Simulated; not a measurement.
# CaAl2Ge2, PBE: a self-consistent calculation at fixed positions

Program: an electronic-structure code (development build), plane waves with its own PAW datasets. The cell is strained, with displaced atoms. It was generated, and needn't be a real material.

## Input

Lengths are in Å, energies in eV and positions fractional. Keys for the starting density, mixing and convergence are left out.

```yaml
crystal:
  lattice:
    - [4.163311, 0.033147, -0.021652]
    - [-2.05295, 3.60764, -0.001608]
    - [-0.037212, -0.024676, 7.173014]
  atoms:
    - { symbol: Ca, position: [0.030938, 0.053731, 0.003803] }
    - { symbol: Al, position: [0.378616, 0.65405, 0.60702] }
    - { symbol: Al, position: [0.678527, 0.367725, 0.394567] }
    - { symbol: Ge, position: [0.395197, 0.750916, 0.2476] }
    - { symbol: Ge, position: [0.637269, 0.298262, 0.728185] }
kpoints:
  mp_grid: { grid: [5, 5, 3], shift: [0.5, 0.0, 0.5] }
magnetization:
  spin_polarized: false
scf:
  occupations: { method: gaussian, width: 0.2191 }
  lower_state_search: "off"
hamiltonian:
  pseudopotentials: { kind: paw }
  xc: pbe
basis:
  ecutwfc: 420
```

## Result

- Free energy: -11483.1646 eV per cell, -2296.6329 eV per atom (its zero depends on the PAW datasets)
- Energy extrapolated to zero smearing: -11483.1583 eV per cell
- Valence electrons: 44
- k-points at the start of the run: 38
- Spin: not polarised

Electrons near each atom are the smooth valence density's integral over a sphere (radii in Å: Ca 1.40, Al 1.40, Ge 1.40). The spheres may overlap, only waves up to 11 Å⁻¹ are summed, and the values aren't ionic charges.

| Atom | Electrons |
|---|---|
| Ca 1 | 8.45 |
| Al 2 | 2.18 |
| Al 3 | 2.20 |
| Ge 4 | 13.15 |
| Ge 5 | 13.26 |

Long-wave Fourier components of the smooth valence density, as its integral over the cell times exp(-iG·r), in electrons:

| h k l | d, Å | Re | Im |
|---|---|---|---|
| 0 0 1 | 7.173 | 3.61 | -0.33 |
| 1 0 0 | 3.635 | -10.3 | 0.54 |
| 0 1 0 | 3.624 | 1.76 | -1.58 |
| 0 0 2 | 3.586 | -14.2 | -3.54 |
| 1 -1 0 | 3.585 | -6.42 | 0.31 |
| 1 0 -1 | 3.258 | 20.5 | -3.65 |
| 0 1 -1 | 3.243 | -12.5 | 2.66 |
| 1 0 1 | 3.226 | -5.99 | -1.20 |
| 0 1 1 | 3.226 | 25.7 | -3.68 |
| 1 -1 -1 | 3.214 | -9.00 | 1.28 |
| 1 -1 1 | 3.200 | 22.4 | 2.98 |
| 1 0 -2 | 2.569 | 15.8 | -3.57 |
| 0 1 -2 | 2.558 | 8.78 | -2.79 |
| 1 -1 -2 | 2.543 | 16.1 | -0.21 |

This state isn't known to be the ground state.
